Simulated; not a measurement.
# VZr2, HSE06: a self-consistent calculation at fixed positions

Program: an electronic-structure code (development build), plane waves with its own PAW datasets. The cell is a known structure type with other elements put in, at an estimated volume. It was generated, and needn't be a real material.

## Input

Lengths are in Å, energies in eV and positions fractional. Keys for the starting density, mixing and convergence are left out.

```yaml
crystal:
  lattice:
    - [0.0, 3.080906, 0.0]
    - [3.080906, 0.0, 0.0]
    - [1.540453, 1.540453, -5.241141]
  atoms:
    - { symbol: V, position: [0.0, 0.0, 0.0], spin: 2.0 }
    - { symbol: Zr, position: [0.33, 0.33, 0.34] }
    - { symbol: Zr, position: [0.67, 0.67, 0.66] }
kpoints:
  mp_grid: { grid: [6, 6, 4], shift: [0, 0, 0] }
magnetization:
  spin_polarized: true
scf:
  occupations: { method: fermi_dirac }
hamiltonian:
  pseudopotentials: { kind: paw }
  xc: hse06
basis:
  ecutwfc: 420
```

## Result

- Free energy: -11281.5997 eV per cell, -3760.5332 eV per atom (its zero depends on the PAW datasets)
- Energy extrapolated to zero smearing: -11281.5627 eV per cell
- Valence electrons: 37
- k-points at the start of the run: 47
- Spin: collinear
- Total spin moment of the cell: about 3.2 μB

Electrons near each atom are the smooth valence density's integral over a sphere (radii in Å: V 1.40, Zr 1.40). The spheres may overlap, only waves up to 11 Å⁻¹ are summed, and the values aren't ionic charges. The spin moments are the program's own, from other spheres that don't overlap.

| Atom | Electrons | Spin moment, μB |
|---|---|---|
| V 1 | 12.34 | 2.28 |
| Zr 2 | 10.57 | 0.14 |
| Zr 3 | 10.57 | 0.14 |

Long-wave Fourier components of the smooth valence density, as its integral over the cell times exp(-iG·r), in electrons:

| h k l | d, Å | Re | Im |
|---|---|---|---|
| 0 0 1 | 5.241 | 1.06 | 0.00 |
| 0 1 0 | 2.956 | 2.63 | 0.00 |
| 0 1 1 | 2.956 | 2.63 | 0.00 |
| 1 0 0 | 2.956 | 2.63 | 0.00 |
| 1 0 1 | 2.956 | 2.63 | 0.00 |
| 0 0 2 | 2.621 | 3.30 | 0.00 |
| 0 1 2 | 2.311 | 14.8 | 0.00 |
| 0 1 -1 | 2.311 | 14.8 | 0.00 |
| 1 0 2 | 2.311 | 14.8 | 0.00 |
| 1 0 -1 | 2.311 | 14.8 | 0.00 |
| 1 1 1 | 2.179 | 13.6 | 0.00 |
| 1 -1 0 | 2.179 | 13.6 | 0.00 |
| 1 1 0 | 2.012 | 2.36 | 0.00 |
| 1 1 2 | 2.012 | 2.36 | 0.00 |

This state isn't known to be the ground state.
